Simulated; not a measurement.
# Re2Fe2O6, PBE: a self-consistent calculation at fixed positions

Program: an electronic-structure code (development build), plane waves with its own PAW datasets. The cell is a known structure type with other elements put in, at an estimated volume. It was generated, and needn't be a real material.

## Input

Lengths are in Å, energies in eV and positions fractional. Keys for the starting density, mixing and convergence are left out.

```yaml
crystal:
  lattice:
    - [2.490919, 4.314398, 0.0]
    - [-2.490919, 4.314398, 0.0]
    - [0.0, -2.876262, 4.453275]
  atoms:
    - { symbol: Re, position: [0.2105, 0.2105, 0.6315] }
    - { symbol: Re, position: [0.7105, 0.7105, 0.1315] }
    - { symbol: Fe, position: [0.0, 0.0, 0.0] }
    - { symbol: Fe, position: [0.5, 0.5, 0.5] }
    - { symbol: O, position: [0.1205, 0.3997, 0.3135] }
    - { symbol: O, position: [0.7933, 0.1205, 0.3135] }
    - { symbol: O, position: [0.3997, 0.7933, 0.3135] }
    - { symbol: O, position: [0.2933, 0.8997, 0.8135] }
    - { symbol: O, position: [0.8997, 0.6205, 0.8135] }
    - { symbol: O, position: [0.6205, 0.2933, 0.8135] }
kpoints:
  mp_grid: { grid: [5, 5, 4], shift: [0.5, 0.5, 0.0] }
magnetization:
  spin_polarized: false
scf:
  occupations: { method: fermi_dirac }
  lower_state_search: "off"
hamiltonian:
  pseudopotentials: { kind: paw }
  xc: pbe
basis:
  ecutwfc: 420
```

## Result

- Free energy: -34094.9970 eV per cell, -3409.4997 eV per atom (its zero depends on the PAW datasets)
- Energy extrapolated to zero smearing: -34094.8027 eV per cell
- Valence electrons: 98
- k-points at the start of the run: 33
- Spin: not polarised

Electrons near each atom are the smooth valence density's integral over a sphere (radii in Å: Re 1.40, Fe 1.40, O 0.95). The spheres may overlap, only waves up to 11 Å⁻¹ are summed, and the values aren't ionic charges.

| Atom | Electrons |
|---|---|
| Re 1 | 14.22 |
| Re 2 | 14.22 |
| Fe 3 | 16.80 |
| Fe 4 | 16.80 |
| O 5 | 5.81 |
| O 6 | 5.81 |
| O 7 | 5.81 |
| O 8 | 5.81 |
| O 9 | 5.81 |
| O 10 | 5.81 |

Long-wave Fourier components of the smooth valence density, as its integral over the cell times exp(-iG·r), in electrons:

| h k l | d, Å | Re | Im |
|---|---|---|---|
| 0 1 -1 | 3.624 | 10.1 | 12.0 |
| 1 0 -1 | 3.624 | 10.1 | 12.0 |
| 1 1 0 | 3.624 | 10.1 | -12.0 |
| 0 1 1 | 2.641 | 25.9 | 11.5 |
| 1 0 1 | 2.641 | 25.9 | 11.5 |
| 1 1 -2 | 2.641 | 25.9 | -11.5 |
| 1 -1 0 | 2.491 | 22.4 | 0.00 |
| 1 2 -1 | 2.491 | 22.4 | 0.00 |
| 2 1 -1 | 2.491 | 22.4 | 0.00 |
| 0 0 2 | 2.227 | 3.26 | 3.62 |
| 1 -1 1 | 2.174 | 15.3 | -6.43 |
| 1 -1 -1 | 2.174 | -15.3 | -6.43 |
| 1 2 0 | 2.174 | 15.3 | -6.43 |
| 1 2 -2 | 2.174 | -15.3 | -6.43 |

This state isn't known to be the ground state.
